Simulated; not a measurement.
# RbF6HCs2, HSE06: a self-consistent calculation at fixed positions

Program: an electronic-structure code (development build), plane waves with its own PAW datasets. The cell is a known structure type with other elements put in, at an estimated volume. It was generated, and needn't be a real material.

## Input

Lengths are in Å, energies in eV and positions fractional. Keys for the starting density, mixing and convergence are left out.

```yaml
crystal:
  lattice:
    - [0.0, 4.681916, 4.681916]
    - [4.681916, 0.0, 4.681916]
    - [4.681916, 4.681916, 0.0]
  atoms:
    - { symbol: Rb, position: [0.5, 0.5, 0.5] }
    - { symbol: F, position: [0.77, 0.23, 0.23] }
    - { symbol: F, position: [0.23, 0.77, 0.23] }
    - { symbol: F, position: [0.23, 0.77, 0.77] }
    - { symbol: F, position: [0.77, 0.23, 0.77] }
    - { symbol: F, position: [0.23, 0.23, 0.77] }
    - { symbol: F, position: [0.77, 0.77, 0.23] }
    - { symbol: H, position: [0.0, 0.0, 0.0] }
    - { symbol: Cs, position: [0.25, 0.25, 0.25] }
    - { symbol: Cs, position: [0.75, 0.75, 0.75] }
kpoints:
  mp_grid: { grid: [2, 2, 2], shift: [0, 0, 0] }
magnetization:
  spin_polarized: false
scf:
  occupations: { method: fermi_dirac }
hamiltonian:
  pseudopotentials: { kind: paw }
  xc: hse06
basis:
  ecutwfc: 420
```

## Result

The hybrid ran on the mesh above. Its free energy and density were then corrected to a 4×4×4 mesh, by adding the change that a PBE run showed between the two meshes.

- Free energy: -19480.9539 eV per cell, -1948.0954 eV per atom (its zero depends on the PAW datasets)
- Valence electrons: 70
- k-points at the start of the run: 3
- Spin: not polarised

Electrons near each atom are the smooth valence density's integral over a sphere (radii in Å: Rb 1.40, F 0.96, H 0.66, Cs 1.40). The spheres may overlap, only waves up to 11 Å⁻¹ are summed, and the values aren't ionic charges.

| Atom | Electrons |
|---|---|
| Rb 1 | 7.50 |
| F 2 | 6.56 |
| F 3 | 6.56 |
| F 4 | 6.56 |
| F 5 | 6.56 |
| F 6 | 6.56 |
| F 7 | 6.56 |
| H 8 | 0.19 |
| Cs 9 | 6.68 |
| Cs 10 | 6.68 |

Long-wave Fourier components of the smooth valence density, as its integral over the cell times exp(-iG·r), in electrons:

| h k l | d, Å | Re | Im |
|---|---|---|---|
| 0 0 1 | 5.406 | -1.14 | 0.00 |
| 0 1 0 | 5.406 | -1.14 | 0.00 |
| 1 0 0 | 5.406 | -1.14 | 0.00 |
| 1 1 1 | 5.406 | -1.14 | 0.00 |
| 0 1 1 | 4.682 | 9.04 | 0.00 |
| 1 0 1 | 4.682 | 9.04 | 0.00 |
| 1 1 0 | 4.682 | 9.04 | 0.00 |
| 0 1 -1 | 3.311 | 1.35 | 0.00 |
| 1 0 -1 | 3.311 | 1.35 | 0.00 |
| 1 1 2 | 3.311 | 1.35 | 0.00 |
| 1 2 1 | 3.311 | 1.35 | 0.00 |
| 1 -1 0 | 3.311 | 1.35 | 0.00 |
| 2 1 1 | 3.311 | 1.35 | 0.00 |
| 0 1 2 | 2.823 | -4.87 | 0.00 |

This state isn't known to be the ground state.
